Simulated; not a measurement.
# PtF3, r2SCAN: a self-consistent calculation at fixed positions

Program: an electronic-structure code (development build), plane waves with its own PAW datasets. The system is an isolated atom, molecule or cluster in a periodic box.

## Input

Lengths are in Å, energies in eV and positions fractional. Keys for the starting density, mixing and convergence are left out.

```yaml
crystal:
  lattice:
    - [13.685235, 0.0, 0.0]
    - [0.0, 13.685235, 0.0]
    - [0.0, 0.0, 13.685235]
  atoms:
    - { symbol: Pt, position: [0.5, 0.5, 0.5] }
    - { symbol: F, position: [0.631249464, 0.5, 0.5] }
    - { symbol: F, position: [0.434375268, 0.61366537, 0.5] }
    - { symbol: F, position: [0.434375268, 0.38633463, 0.5] }
kpoints:
  mp_grid: { grid: [1, 1, 1], shift: [0.0, 0.0, 0.0] }
magnetization:
  spin_polarized: false
scf:
  occupations: { method: gaussian, width: 0.0269 }
  lower_state_search: "off"
hamiltonian:
  pseudopotentials: { kind: paw }
  xc: r2scan
basis:
  ecutwfc: 500
```

## Result

- Free energy: -14959.0669 eV per cell, -3739.7667 eV per atom (its zero depends on the PAW datasets)
- Energy extrapolated to zero smearing: -14959.0593 eV per cell
- Valence electrons: 39
- k-points at the start of the run: 1
- Spin: not polarised

Electrons near each atom are the smooth valence density's integral over a sphere (radii in Å: Pt 1.40, F 0.96). The spheres may overlap, only waves up to 11 Å⁻¹ are summed, and the values aren't ionic charges.

| Atom | Electrons |
|---|---|
| Pt 1 | 17.75 |
| F 2 | 6.75 |
| F 3 | 6.74 |
| F 4 | 6.74 |

Long-wave Fourier components of the smooth valence density, as its integral over the cell times exp(-iG·r), in electrons:

| h k l | d, Å | Re | Im |
|---|---|---|---|
| 0 0 1 | 13.685 | -38.2 | 0.00 |
| 0 1 0 | 13.685 | -34.8 | 0.00 |
| 1 0 0 | 13.685 | -34.8 | -0.49 |
| 0 1 1 | 9.677 | 34.1 | 0.00 |
| 0 1 -1 | 9.677 | 34.1 | 0.00 |
| 1 0 1 | 9.677 | 34.1 | 0.48 |
| 1 0 -1 | 9.677 | 34.1 | 0.48 |
| 1 1 0 | 9.677 | 31.0 | -0.89 |
| 1 -1 0 | 9.677 | 31.0 | -0.89 |
| 1 1 1 | 7.901 | -30.3 | 0.88 |
| 1 1 -1 | 7.901 | -30.3 | 0.88 |
| 1 -1 1 | 7.901 | -30.3 | 0.88 |
| 1 -1 -1 | 7.901 | -30.3 | 0.88 |
| 0 0 2 | 6.843 | 36.0 | 0.00 |

This state isn't known to be the ground state.
